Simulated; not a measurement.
# Bi2Cl4ISm, a composed functional: a self-consistent calculation at fixed positions

Program: an electronic-structure code (development build), plane waves with its own PAW datasets. The cell is a known structure type with other elements put in, then strained and with its atoms displaced. It was generated, and needn't be a real material.

## Input

Lengths are in Å, energies in eV and positions fractional. Keys for the starting density, mixing and convergence are left out.

```yaml
crystal:
  lattice:
    - [4.543187, -0.030989, -0.047314]
    - [-0.030989, 4.449428, 0.020904]
    - [-0.115284, 0.050935, 10.639944]
  atoms:
    - { symbol: Bi, position: [0.508034, 0.480587, 0.737722] }
    - { symbol: Bi, position: [0.49143, 0.481113, 0.266226] }
    - { symbol: Cl, position: [0.493886, 0.999318, 0.858884] }
    - { symbol: Cl, position: [0.997114, 0.483301, 0.856967] }
    - { symbol: Cl, position: [0.498164, 0.014742, 0.144989] }
    - { symbol: Cl, position: [0.989511, 0.50583, 0.144397] }
    - { symbol: I, position: [0.987863, 0.996552, 0.505709] }
    - { symbol: Sm, position: [0.003485, 0.000267, 0.995646] }
kpoints:
  mp_grid: { grid: [4, 4, 2], shift: [0.0, 0.0, 0.5] }
magnetization:
  spin_polarized: false
scf:
  occupations: { method: fermi_dirac }
  lower_state_search: standard
hamiltonian:
  pseudopotentials: { kind: paw }
  xc: { exchange: r2scan, correlation: pbe }
total_charge: -1
basis:
  ecutwfc: 500
```

## Result

- Free energy: -44927.1711 eV per cell, -5615.8964 eV per atom (its zero depends on the PAW datasets)
- Energy extrapolated to zero smearing: -44927.0455 eV per cell
- Valence electrons: 92
- k-points at the start of the run: 16
- Spin: not polarised

Electrons near each atom are the smooth valence density's integral over a sphere (radii in Å: Bi 1.40, Cl 1.28, I 1.40, Sm 1.40). The spheres may overlap, only waves up to 11 Å⁻¹ are summed, and the values aren't ionic charges.

| Atom | Electrons |
|---|---|
| Bi 1 | 12.92 |
| Bi 2 | 12.91 |
| Cl 3 | 6.50 |
| Cl 4 | 6.50 |
| Cl 5 | 6.48 |
| Cl 6 | 6.46 |
| I 7 | 15.09 |
| Sm 8 | 14.01 |

Long-wave Fourier components of the smooth valence density, as its integral over the cell times exp(-iG·r), in electrons:

| h k l | d, Å | Re | Im |
|---|---|---|---|
| 0 0 1 | 10.638 | 12.6 | 0.89 |
| 0 0 2 | 5.319 | -1.21 | 0.32 |
| 1 0 0 | 4.542 | 3.11 | 0.89 |
| 0 1 0 | 4.449 | 3.22 | -3.17 |
| 1 0 -1 | 4.210 | 1.18 | -1.92 |
| 1 0 1 | 4.146 | -0.51 | -0.33 |
| 0 1 1 | 4.118 | 0.52 | 0.24 |
| 0 1 -1 | 4.091 | 0.11 | -1.22 |
| 0 0 3 | 3.546 | -11.9 | 2.30 |
| 1 0 -2 | 3.491 | 38.5 | 1.36 |
| 0 1 2 | 3.428 | 38.9 | 1.82 |
| 1 0 2 | 3.418 | 39.1 | -0.09 |
| 0 1 -2 | 3.397 | 38.1 | 3.06 |
| 1 -1 0 | 3.200 | 21.5 | -2.22 |

This state isn't known to be the ground state.
